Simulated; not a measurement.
# Fe3Y5, PBE: a self-consistent calculation at fixed positions

Program: an electronic-structure code (development build), plane waves with its own PAW datasets. The system is an isolated atom, molecule or cluster in a periodic box.

## Input

Lengths are in Å, energies in eV and positions fractional. Keys for the starting density, mixing and convergence are left out.

```yaml
crystal:
  lattice:
    - [13.945575, 0.0, 0.0]
    - [0.0, 17.032001, 0.0]
    - [0.0, 0.0, 13.352137]
  atoms:
    - { symbol: Fe, position: [0.501352783, 0.49690323, 0.528965023], spin: 4 }
    - { symbol: "Y", position: [0.660191616, 0.405058248, 0.560082007] }
    - { symbol: "Y", position: [0.562443575, 0.630921043, 0.645088793] }
    - { symbol: "Y", position: [0.43921501, 0.346447338, 0.556398571] }
    - { symbol: "Y", position: [0.536902418, 0.413188387, 0.354911207] }
    - { symbol: "Y", position: [0.339808384, 0.564156551, 0.632043087] }
    - { symbol: Fe, position: [0.408732538, 0.721769443, 0.602400983], spin: 4 }
    - { symbol: Fe, position: [0.59299561, 0.278230557, 0.450890593], spin: 4 }
kpoints:
  mp_grid: { grid: [1, 1, 1], shift: [0.0, 0.0, 0.0] }
magnetization:
  spin_polarized: true
scf:
  occupations: { method: methfessel_paxton, width: 0.0407 }
hamiltonian:
  pseudopotentials: { kind: paw }
  xc: pbe
basis:
  ecutwfc: 420
```

## Result

- Free energy: -32668.7973 eV per cell, -4083.5997 eV per atom (its zero depends on the PAW datasets)
- Energy extrapolated to zero smearing: -32668.7973 eV per cell
- Valence electrons: 103
- k-points at the start of the run: 1
- Spin: collinear
- Total spin moment of the cell: about 3.0 μB

Electrons near each atom are the smooth valence density's integral over a sphere (radii in Å: Fe 1.40, Y 1.40). The spheres may overlap, only waves up to 11 Å⁻¹ are summed, and the values aren't ionic charges. The spin moments are the program's own, from other spheres that don't overlap.

| Atom | Electrons | Spin moment, μB |
|---|---|---|
| Fe 1 | 15.45 | 1.79 |
| Y 2 | 8.91 | -0.32 |
| Y 3 | 8.86 | -0.36 |
| Y 4 | 8.90 | -0.31 |
| Y 5 | 8.93 | -0.34 |
| Y 6 | 8.81 | -0.35 |
| Fe 7 | 15.09 | 2.80 |
| Fe 8 | 15.23 | 2.57 |

Long-wave Fourier components of the smooth valence density, as its integral over the cell times exp(-iG·r), in electrons:

| h k l | d, Å | Re | Im |
|---|---|---|---|
| 0 1 0 | 17.032 | -62.4 | -8.56 |
| 1 0 0 | 13.946 | -83.2 | 2.78 |
| 0 0 1 | 13.352 | -82.5 | 22.6 |
| 1 1 0 | 10.790 | 70.5 | 5.28 |
| 1 -1 0 | 10.790 | 29.8 | -8.98 |
| 0 1 1 | 10.508 | 27.7 | -2.40 |
| 0 1 -1 | 10.508 | 71.1 | 25.9 |
| 1 0 1 | 9.644 | 77.9 | -19.6 |
| 1 0 -1 | 9.644 | 56.3 | 11.5 |
| 0 2 0 | 8.516 | -2.58 | 10.7 |
| 1 1 1 | 8.392 | -43.6 | 4.34 |
| 1 1 -1 | 8.392 | -70.9 | -18.4 |
| 1 -1 1 | 8.392 | -45.7 | 18.3 |
| 1 -1 -1 | 8.392 | -0.11 | 5.35 |

This state isn't known to be the ground state.
